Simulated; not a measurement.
# ZrO6C3H3, r2SCAN: a self-consistent calculation at fixed positions

Program: an electronic-structure code (development build), plane waves with its own PAW datasets. The cell is a known structure type with other elements put in, at an estimated volume. It was generated, and needn't be a real material.

## Input

Lengths are in Å, energies in eV and positions fractional. Keys for the starting density, mixing and convergence are left out.

```yaml
crystal:
  lattice:
    - [5.019233, 2.897853, 1.273495]
    - [-5.019233, 2.897853, 1.273495]
    - [0.0, -5.795716, 1.273495]
  atoms:
    - { symbol: Zr, position: [0.06803, 0.06803, 0.06803] }
    - { symbol: O, position: [0.1817, 0.1818, 0.785] }
    - { symbol: O, position: [0.785, 0.1817, 0.1818] }
    - { symbol: O, position: [0.1818, 0.785, 0.1817] }
    - { symbol: O, position: [0.4791, 0.4792, 0.7302] }
    - { symbol: O, position: [0.7302, 0.4791, 0.4792] }
    - { symbol: O, position: [0.4792, 0.7302, 0.4791] }
    - { symbol: C, position: [0.4575, 0.4574, 0.9191] }
    - { symbol: C, position: [0.9191, 0.4575, 0.4574] }
    - { symbol: C, position: [0.4574, 0.9191, 0.4575] }
    - { symbol: H, position: [0.693896, 0.693796, 0.213875] }
    - { symbol: H, position: [0.213875, 0.693896, 0.693796] }
    - { symbol: H, position: [0.693796, 0.213875, 0.693896] }
kpoints:
  mp_grid: { grid: [5, 5, 5], shift: [0.5, 0.5, 0.5] }
magnetization:
  spin_polarized: false
scf:
  occupations: { method: fermi_dirac, width: 0.0128 }
  lower_state_search: "off"
hamiltonian:
  pseudopotentials: { kind: paw }
  xc: r2scan
basis:
  ecutwfc: 500
```

## Result

- Free energy: -8409.2997 eV per cell, -646.8692 eV per atom (its zero depends on the PAW datasets)
- Energy extrapolated to zero smearing: -8409.2990 eV per cell
- Valence electrons: 63
- k-points at the start of the run: 23
- Spin: not polarised

Electrons near each atom are the smooth valence density's integral over a sphere (radii in Å: Zr 1.40, O 0.95, C 1.06, H 0.66). The spheres may overlap, only waves up to 11 Å⁻¹ are summed, and the values aren't ionic charges.

| Atom | Electrons |
|---|---|
| Zr 1 | 9.74 |
| O 2 | 6.11 |
| O 3 | 6.11 |
| O 4 | 6.11 |
| O 5 | 6.08 |
| O 6 | 6.08 |
| O 7 | 6.08 |
| C 8 | 6.05 |
| C 9 | 6.05 |
| C 10 | 6.05 |
| H 11 | 0.97 |
| H 12 | 0.97 |
| H 13 | 0.97 |

Long-wave Fourier components of the smooth valence density, as its integral over the cell times exp(-iG·r), in electrons:

| h k l | d, Å | Re | Im |
|---|---|---|---|
| 0 1 -1 | 5.019 | 7.13 | 0.00 |
| 1 0 -1 | 5.019 | 7.13 | 0.00 |
| 1 -1 0 | 5.019 | 7.13 | 0.00 |
| 0 0 1 | 3.498 | -1.85 | -2.77 |
| 0 1 0 | 3.498 | -1.85 | -2.77 |
| 1 0 0 | 3.498 | -1.85 | -2.77 |
| 1 1 -2 | 2.898 | -7.55 | -0.76 |
| 1 -2 1 | 2.898 | -7.55 | -0.76 |
| 2 -1 -1 | 2.898 | -7.55 | 0.76 |
| 1 -1 1 | 2.870 | 8.81 | 12.5 |
| 1 -1 -1 | 2.870 | 8.81 | -12.5 |
| 1 1 -1 | 2.870 | 8.81 | 12.5 |
| 0 2 -2 | 2.510 | 13.2 | 0.01 |
| 2 0 -2 | 2.510 | 13.2 | -0.01 |

This state isn't known to be the ground state.
